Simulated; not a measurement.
# Pr2Cs2Cd2Se5S, LDA: a self-consistent calculation at fixed positions

Program: an electronic-structure code (development build), plane waves with its own PAW datasets. The cell is a crystal's, with a point defect. It was generated, and needn't be a real material.

## Input

Lengths are in Å, energies in eV and positions fractional. Keys for the starting density, mixing and convergence are left out.

```yaml
crystal:
  lattice:
    - [4.33038, 0.024715, 0.024042]
    - [2.120512, -7.879511, -0.016706]
    - [-0.062639, -0.041404, -11.535063]
  atoms:
    - { symbol: Pr, position: [0.029464, 0.9944, 0.002025] }
    - { symbol: Pr, position: [0.977513, 0.996762, 0.486208] }
    - { symbol: Cs, position: [0.747557, 0.514972, 0.758275] }
    - { symbol: Cs, position: [0.273154, 0.490444, 0.2711] }
    - { symbol: Cd, position: [0.474895, 0.110669, 0.742748] }
    - { symbol: Cd, position: [0.541809, 0.90601, 0.262633] }
    - { symbol: Se, position: [0.112503, 0.857275, 0.754244] }
    - { symbol: S, position: [0.934153, 0.135584, 0.254032] }
    - { symbol: Se, position: [0.387817, 0.249775, 0.964539] }
    - { symbol: Se, position: [0.633573, 0.733755, 0.431027] }
    - { symbol: Se, position: [0.598691, 0.740948, 0.038796] }
    - { symbol: Se, position: [0.363394, 0.231867, 0.547976] }
kpoints:
  mp_grid: { grid: [4, 3, 2], shift: [0.5, 0.5, 0.5] }
magnetization:
  spin_polarized: false
scf:
  occupations: { method: gaussian, width: 0.1883 }
hamiltonian:
  pseudopotentials: { kind: paw }
  xc: lda
total_charge: 2
basis:
  ecutwfc: 420
```

## Result

- Free energy: -68562.0885 eV per cell, -5713.5074 eV per atom (its zero depends on the PAW datasets)
- Energy extrapolated to zero smearing: -68561.8635 eV per cell
- Valence electrons: 168
- k-points at the start of the run: 12
- Spin: not polarised

Electrons near each atom are the smooth valence density's integral over a sphere (radii in Å: Pr 1.40, Cs 1.40, Cd 1.40, Se 1.40, S 1.32). The spheres may overlap, only waves up to 11 Å⁻¹ are summed, and the values aren't ionic charges.

| Atom | Electrons |
|---|---|
| Pr 1 | 10.23 |
| Pr 2 | 10.24 |
| Cs 3 | 6.64 |
| Cs 4 | 6.64 |
| Cd 5 | 18.68 |
| Cd 6 | 18.75 |
| Se 7 | 14.82 |
| S 8 | 5.08 |
| Se 9 | 14.82 |
| Se 10 | 15.01 |
| Se 11 | 14.83 |
| Se 12 | 14.99 |

Long-wave Fourier components of the smooth valence density, as its integral over the cell times exp(-iG·r), in electrons:

| h k l | d, Å | Re | Im |
|---|---|---|---|
| 0 0 1 | 11.534 | -1.44 | 6.51 |
| 0 1 0 | 7.891 | 49.4 | 7.02 |
| 0 1 1 | 6.535 | 20.4 | 5.91 |
| 0 1 -1 | 6.491 | -24.6 | -4.01 |
| 0 0 2 | 5.767 | -0.56 | 8.28 |
| 0 1 2 | 4.672 | -18.5 | -8.75 |
| 0 1 -2 | 4.641 | -1.45 | -7.53 |
| 1 0 0 | 4.188 | -40.4 | -6.52 |
| 1 1 0 | 4.164 | -31.5 | 0.47 |
| 1 0 -1 | 3.952 | -19.2 | -9.47 |
| 0 2 0 | 3.946 | -20.2 | 1.35 |
| 1 1 -1 | 3.927 | 23.6 | -11.5 |
| 1 0 1 | 3.921 | 15.8 | 4.70 |
| 1 1 1 | 3.906 | -13.3 | 6.73 |

This state isn't known to be the ground state.
